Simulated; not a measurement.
# Rb2S4, PBE: a self-consistent calculation at fixed positions

Program: an electronic-structure code (development build), plane waves with its own PAW datasets. The cell is a known structure type with other elements put in, at an estimated volume. It was generated, and needn't be a real material.

## Input

Lengths are in Å, energies in eV and positions fractional. Keys for the starting density, mixing and convergence are left out.

```yaml
crystal:
  lattice:
    - [0.0, 4.922716, 0.0]
    - [4.832805, -2.461358, 0.0]
    - [-0.391188, 2.461358, -8.224885]
  atoms:
    - { symbol: Rb, position: [0.1446, 0.75, 0.75] }
    - { symbol: Rb, position: [0.8554, 0.25, 0.25] }
    - { symbol: S, position: [0.5148, 0.3, 0.9794] }
    - { symbol: S, position: [0.1942, 0.2, 0.5206] }
    - { symbol: S, position: [0.4852, 0.7, 0.0206] }
    - { symbol: S, position: [0.8058, 0.8, 0.4794] }
kpoints:
  mp_grid: { grid: [4, 4, 3], shift: [0.5, 0.0, 0.0] }
magnetization:
  spin_polarized: false
scf:
  occupations: { method: fermi_dirac }
  lower_state_search: "off"
hamiltonian:
  pseudopotentials: { kind: paw }
  xc: pbe
basis:
  ecutwfc: 420
```

## Result

- Free energy: -10145.4749 eV per cell, -1690.9125 eV per atom (its zero depends on the PAW datasets)
- Energy extrapolated to zero smearing: -10145.3278 eV per cell
- Valence electrons: 42
- k-points at the start of the run: 24
- Spin: not polarised

Electrons near each atom are the smooth valence density's integral over a sphere (radii in Å: Rb 1.40, S 1.32). The spheres may overlap, only waves up to 11 Å⁻¹ are summed, and the values aren't ionic charges.

| Atom | Electrons |
|---|---|
| Rb 1 | 7.48 |
| Rb 2 | 7.48 |
| S 3 | 5.15 |
| S 4 | 5.15 |
| S 5 | 5.15 |
| S 6 | 5.15 |

Long-wave Fourier components of the smooth valence density, as its integral over the cell times exp(-iG·r), in electrons:

| h k l | d, Å | Re | Im |
|---|---|---|---|
| 1 0 0 | 4.261 | 2.11 | 0.00 |
| 1 -1 1 | 4.261 | 2.11 | 0.00 |
| 0 1 -1 | 4.252 | 4.85 | 0.00 |
| 1 0 1 | 4.215 | -0.39 | 0.00 |
| 1 -1 0 | 4.215 | 0.39 | 0.00 |
| 0 0 2 | 4.112 | 3.37 | 0.00 |
| 0 1 1 | 4.080 | -14.2 | 0.00 |
| 1 0 -1 | 3.462 | -16.8 | 0.00 |
| 1 -1 2 | 3.462 | 16.8 | 0.00 |
| 1 -1 -1 | 3.389 | -11.4 | 0.00 |
| 1 0 2 | 3.389 | -11.4 | 0.00 |
| 1 1 0 | 2.675 | 3.72 | 0.00 |
| 1 -2 1 | 2.675 | -3.72 | 0.00 |
| 1 0 -2 | 2.659 | -5.64 | 0.00 |

This state isn't known to be the ground state.
